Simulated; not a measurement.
# Fe6P3, a composed functional: a self-consistent calculation at fixed positions

Program: an electronic-structure code (development build), plane waves with its own PAW datasets. The cell is strained, with displaced atoms. It was generated, and needn't be a real material.

## Input

Lengths are in Å, energies in eV and positions fractional. Keys for the starting density, mixing and convergence are left out.

```yaml
crystal:
  lattice:
    - [2.923229, 4.82098, -0.0161]
    - [-2.865081, 4.787409, 0.05271]
    - [-0.041818, 0.012846, 3.496773]
  atoms:
    - { symbol: Fe, position: [0.282482, 0.73777, 0.997195] }
    - { symbol: Fe, position: [0.740822, 0.994063, 0.002749] }
    - { symbol: Fe, position: [0.987138, 0.274417, 0.994503] }
    - { symbol: Fe, position: [0.602591, 0.404897, 0.498944] }
    - { symbol: Fe, position: [0.390421, 0.009518, 0.488582] }
    - { symbol: Fe, position: [0.992199, 0.563213, 0.48682] }
    - { symbol: P, position: [0.010315, 0.97997, 0.51804] }
    - { symbol: P, position: [0.350461, 0.318106, 0.004195] }
    - { symbol: P, position: [0.650558, 0.700786, 0.941985] }
kpoints:
  mp_grid: { grid: [2, 2, 3], shift: [0, 0, 0] }
magnetization:
  spin_polarized: false
scf:
  occupations: { method: cold, width: 0.1528 }
hamiltonian:
  pseudopotentials: { kind: paw }
  xc:
    exchange: hjs_pbesol
    correlation: pbesol
    exx: { coeff: 0.151, omega: 0.219 }
basis:
  ecutwfc: 420
```

## Result

The hybrid ran on the mesh above. Its free energy and density were then corrected to a 4×4×5 mesh, by adding the change that a PBEsol run showed between the two meshes.

- Free energy: -28948.5305 eV per cell, -3216.5034 eV per atom (its zero depends on the PAW datasets)
- Valence electrons: 111
- k-points at the start of the run: 8
- Spin: not polarised

Electrons near each atom are the smooth valence density's integral over a sphere (radii in Å: Fe 1.40, P 1.39). The spheres may overlap, only waves up to 11 Å⁻¹ are summed, and the values aren't ionic charges.

| Atom | Electrons |
|---|---|
| Fe 1 | 16.79 |
| Fe 2 | 16.97 |
| Fe 3 | 16.62 |
| Fe 4 | 16.07 |
| Fe 5 | 16.35 |
| Fe 6 | 16.08 |
| P 7 | 5.45 |
| P 8 | 5.52 |
| P 9 | 6.10 |

Long-wave Fourier components of the smooth valence density, as its integral over the cell times exp(-iG·r), in electrons:

| h k l | d, Å | Re | Im |
|---|---|---|---|
| 1 0 0 | 4.984 | 1.64 | 1.41 |
| 0 1 0 | 4.931 | 1.22 | -2.05 |
| 1 1 0 | 4.804 | 0.74 | -5.48 |
| 0 0 1 | 3.496 | 2.38 | -0.50 |
| 1 -1 0 | 2.893 | -23.8 | 2.14 |
| 0 1 1 | 2.885 | 14.1 | 2.86 |
| 1 0 -1 | 2.885 | 11.7 | 1.02 |
| 1 0 1 | 2.840 | 10.6 | 0.94 |
| 1 1 1 | 2.837 | 15.2 | 3.48 |
| 0 1 -1 | 2.820 | 14.4 | 3.09 |
| 2 1 0 | 2.816 | -26.4 | -2.46 |
| 1 1 -1 | 2.816 | 13.3 | 0.46 |
| 1 2 0 | 2.788 | -17.9 | 5.20 |
| 2 0 0 | 2.492 | 5.81 | 5.55 |

This state isn't known to be the ground state.
